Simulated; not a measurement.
# S4Au2Mo2, HSE06: a self-consistent calculation at fixed positions

Program: an electronic-structure code (development build), plane waves with its own PAW datasets. The cell is a known structure type with other elements put in, at an estimated volume. It was generated, and needn't be a real material.

## Input

Lengths are in Å, energies in eV and positions fractional. Keys for the starting density, mixing and convergence are left out.

```yaml
crystal:
  lattice:
    - [1.625318, 2.815133, 0.0]
    - [-1.625318, 2.815133, 0.0]
    - [0.0, 0.0, 15.178794]
  atoms:
    - { symbol: S, position: [0.0, 0.0, 0.156] }
    - { symbol: S, position: [0.0, 0.0, 0.656] }
    - { symbol: S, position: [0.0, 0.0, 0.344] }
    - { symbol: S, position: [0.0, 0.0, 0.844] }
    - { symbol: Au, position: [0.0, 0.0, 0.5] }
    - { symbol: Au, position: [0.0, 0.0, 0.0] }
    - { symbol: Mo, position: [0.3333, 0.3334, 0.25] }
    - { symbol: Mo, position: [0.6666, 0.6667, 0.75] }
kpoints:
  mp_grid: { grid: [4, 4, 1], shift: [0, 0, 0] }
magnetization:
  spin_polarized: false
scf:
  occupations: { method: methfessel_paxton, width: 0.0436 }
hamiltonian:
  pseudopotentials: { kind: paw }
  xc: hse06
total_charge: 1
basis:
  ecutwfc: 420
```

## Result

The hybrid ran on the mesh above. Its free energy and density were then corrected to a 6×6×2 mesh, by adding the change that a PBE run showed between the two meshes.

- Free energy: -39848.3366 eV per cell, -4981.0421 eV per atom (its zero depends on the PAW datasets)
- Valence electrons: 89
- k-points at the start of the run: 7
- Spin: not polarised

Electrons near each atom are the smooth valence density's integral over a sphere (radii in Å: S 1.32, Au 1.40, Mo 1.40). The spheres may overlap, only waves up to 11 Å⁻¹ are summed, and the values aren't ionic charges.

| Atom | Electrons |
|---|---|
| S 1 | 5.66 |
| S 2 | 5.66 |
| S 3 | 5.66 |
| S 4 | 5.66 |
| Au 5 | 17.78 |
| Au 6 | 17.78 |
| Mo 7 | 12.99 |
| Mo 8 | 12.99 |

Long-wave Fourier components of the smooth valence density, as its integral over the cell times exp(-iG·r), in electrons:

| h k l | d, Å | Re | Im |
|---|---|---|---|
| 0 0 2 | 7.589 | 1.98 | 0.00 |
| 0 0 4 | 3.795 | 36.6 | 0.00 |
| 0 1 0 | 2.815 | 24.0 | 0.00 |
| 1 0 0 | 2.815 | 24.0 | 0.00 |
| 1 1 0 | 2.815 | 24.0 | 0.00 |
| 0 1 1 | 2.768 | -12.2 | 0.00 |
| 0 1 -1 | 2.768 | 12.2 | 0.00 |
| 1 0 1 | 2.768 | -12.2 | 0.00 |
| 1 0 -1 | 2.768 | 12.2 | 0.00 |
| 1 1 1 | 2.768 | 12.2 | 0.00 |
| 1 1 -1 | 2.768 | -12.2 | 0.00 |
| 0 1 2 | 2.639 | 24.2 | 0.00 |
| 0 1 -2 | 2.639 | 24.2 | 0.00 |
| 1 0 2 | 2.639 | 24.2 | 0.00 |

This state isn't known to be the ground state.
